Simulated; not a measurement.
# Rb3Au3Sb2, PBE: a self-consistent calculation at fixed positions

Program: an electronic-structure code (development build), plane waves with its own PAW datasets. The cell matches entry 1510512 of the Crystallography Open Database, at 0.979 times its volume per atom.

## Input

Lengths are in Å, energies in eV and positions fractional. Keys for the starting density, mixing and convergence are left out.

```yaml
crystal:
  lattice:
    - [3.198811, 5.540501, 0.0]
    - [-3.198811, 5.540501, 0.0]
    - [-3.198811, 1.846831, 7.179079]
  atoms:
    - { symbol: Rb, position: [0.5, 0.0, 0.5] }
    - { symbol: Rb, position: [0.0813, 0.8374, 0.2439] }
    - { symbol: Rb, position: [0.9187, 0.1626, 0.7561] }
    - { symbol: Au, position: [0.5, 0.5, 0.0] }
    - { symbol: Au, position: [0.0, 0.5, 0.0] }
    - { symbol: Au, position: [0.5, 0.0, 0.0] }
    - { symbol: Sb, position: [0.2471, 0.5058, 0.7413] }
    - { symbol: Sb, position: [0.7529, 0.4942, 0.2587] }
kpoints:
  mp_grid: { grid: [4, 4, 3], shift: [0.0, 0.0, 0.0] }
magnetization:
  spin_polarized: false
scf:
  occupations: { method: fermi_dirac }
  lower_state_search: "off"
hamiltonian:
  pseudopotentials: { kind: paw }
  xc: pbe
basis:
  ecutwfc: 420
```

## Result

- Free energy: -62222.4933 eV per cell, -7777.8117 eV per atom (its zero depends on the PAW datasets)
- Energy extrapolated to zero smearing: -62222.4928 eV per cell
- Valence electrons: 114
- k-points at the start of the run: 17
- Spin: not polarised

Electrons near each atom are the smooth valence density's integral over a sphere (radii in Å: Rb 1.40, Au 1.40, Sb 1.40). The spheres may overlap, only waves up to 11 Å⁻¹ are summed, and the values aren't ionic charges.

| Atom | Electrons |
|---|---|
| Rb 1 | 7.44 |
| Rb 2 | 7.48 |
| Rb 3 | 7.48 |
| Au 4 | 17.89 |
| Au 5 | 17.89 |
| Au 6 | 17.89 |
| Sb 7 | 13.31 |
| Sb 8 | 13.31 |

Long-wave Fourier components of the smooth valence density, as its integral over the cell times exp(-iG·r), in electrons:

| h k l | d, Å | Re | Im |
|---|---|---|---|
| 0 0 1 | 7.179 | 43.7 | 0.00 |
| 0 1 1 | 5.366 | -10.7 | 0.00 |
| 1 0 0 | 5.366 | -10.7 | 0.00 |
| 1 1 0 | 5.366 | -10.7 | 0.00 |
| 0 1 0 | 4.927 | -26.8 | 0.00 |
| 1 0 -1 | 4.927 | -26.8 | 0.00 |
| 1 1 1 | 4.927 | -26.8 | 0.00 |
| 0 1 2 | 3.861 | 7.67 | 0.00 |
| 1 0 1 | 3.861 | 7.67 | 0.00 |
| 1 1 -1 | 3.861 | 7.67 | 0.00 |
| 0 0 2 | 3.590 | 14.9 | 0.00 |
| 0 1 -1 | 3.401 | -23.8 | 0.00 |
| 1 1 2 | 3.401 | -23.8 | 0.00 |
| 1 0 -2 | 3.401 | -23.8 | 0.00 |

This state isn't known to be the ground state.
